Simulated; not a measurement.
# C8Sc6Rh2, r2SCAN: a self-consistent calculation at fixed positions

Program: an electronic-structure code (development build), plane waves with its own PAW datasets. The cell matches entry 1536110 of the Crystallography Open Database, at 0.991 times its volume per atom.

## Input

Lengths are in Å, energies in eV and positions fractional. Keys for the starting density, mixing and convergence are left out.

```yaml
crystal:
  lattice:
    - [5.583836, 0.0, 0.0]
    - [2.791918, -6.109564, 0.0]
    - [1.54661, 0.0, -5.365371]
  atoms:
    - { symbol: C, position: [0.2888, 0.2596, 0.9222] }
    - { symbol: C, position: [0.4516, 0.2596, 0.0778] }
    - { symbol: C, position: [0.7112, 0.7404, 0.0778] }
    - { symbol: C, position: [0.5484, 0.7404, 0.9222] }
    - { symbol: Sc, position: [0.3101, 0.3798, 0.5] }
    - { symbol: Sc, position: [0.6899, 0.6202, 0.5] }
    - { symbol: Sc, position: [0.7575, 0.0, 0.7575] }
    - { symbol: Sc, position: [0.2425, 0.0, 0.2425] }
    - { symbol: C, position: [0.0494, 0.742, 0.4205] }
    - { symbol: C, position: [0.2086, 0.742, 0.5795] }
    - { symbol: C, position: [0.9506, 0.258, 0.5795] }
    - { symbol: C, position: [0.7914, 0.258, 0.4205] }
    - { symbol: Rh, position: [0.26674, 0.0, 0.73315] }
    - { symbol: Rh, position: [0.73326, 0.0, 0.26685] }
    - { symbol: Sc, position: [0.18895, 0.6221, 0.0] }
    - { symbol: Sc, position: [0.81105, 0.3779, 0.0] }
kpoints:
  mp_grid: { grid: [4, 3, 4], shift: [0.0, 0.0, 0.5] }
magnetization:
  spin_polarized: false
scf:
  occupations: { method: fermi_dirac }
  lower_state_search: "off"
hamiltonian:
  pseudopotentials: { kind: paw }
  xc: r2scan
basis:
  ecutwfc: 500
```

## Result

- Free energy: -27697.4939 eV per cell, -1731.0934 eV per atom (its zero depends on the PAW datasets)
- Energy extrapolated to zero smearing: -27697.4326 eV per cell
- Valence electrons: 132
- k-points at the start of the run: 24
- Spin: not polarised

Electrons near each atom are the smooth valence density's integral over a sphere (radii in Å: C 1.06, Sc 1.40, Rh 1.40). The spheres may overlap, only waves up to 11 Å⁻¹ are summed, and the values aren't ionic charges.

| Atom | Electrons |
|---|---|
| C 1 | 4.19 |
| C 2 | 4.19 |
| C 3 | 4.19 |
| C 4 | 4.19 |
| Sc 5 | 9.86 |
| Sc 6 | 9.86 |
| Sc 7 | 9.92 |
| Sc 8 | 9.92 |
| C 9 | 4.19 |
| C 10 | 4.19 |
| C 11 | 4.19 |
| C 12 | 4.19 |
| Rh 13 | 16.66 |
| Rh 14 | 16.66 |
| Sc 15 | 9.85 |
| Sc 16 | 9.85 |

Long-wave Fourier components of the smooth valence density, as its integral over the cell times exp(-iG·r), in electrons:

| h k l | d, Å | Re | Im |
|---|---|---|---|
| 0 1 0 | 6.110 | 20.2 | 0.00 |
| 0 0 1 | 5.365 | -2.15 | 0.00 |
| 1 0 0 | 4.913 | -1.96 | 0.00 |
| 1 1 0 | 4.913 | -1.96 | 0.00 |
| 1 0 1 | 4.191 | 13.6 | 0.00 |
| 1 1 1 | 4.191 | 13.6 | 0.00 |
| 0 1 1 | 4.032 | -2.00 | 0.00 |
| 0 1 -1 | 4.032 | -2.00 | 0.00 |
| 1 2 0 | 3.244 | -1.83 | 0.00 |
| 1 -1 0 | 3.244 | -1.83 | 0.00 |
| 1 0 -1 | 3.237 | -12.7 | 0.00 |
| 1 1 -1 | 3.237 | -12.7 | 0.00 |
| 0 2 0 | 3.055 | 16.8 | 0.00 |
| 1 2 1 | 3.008 | -6.46 | 0.00 |

This state isn't known to be the ground state.
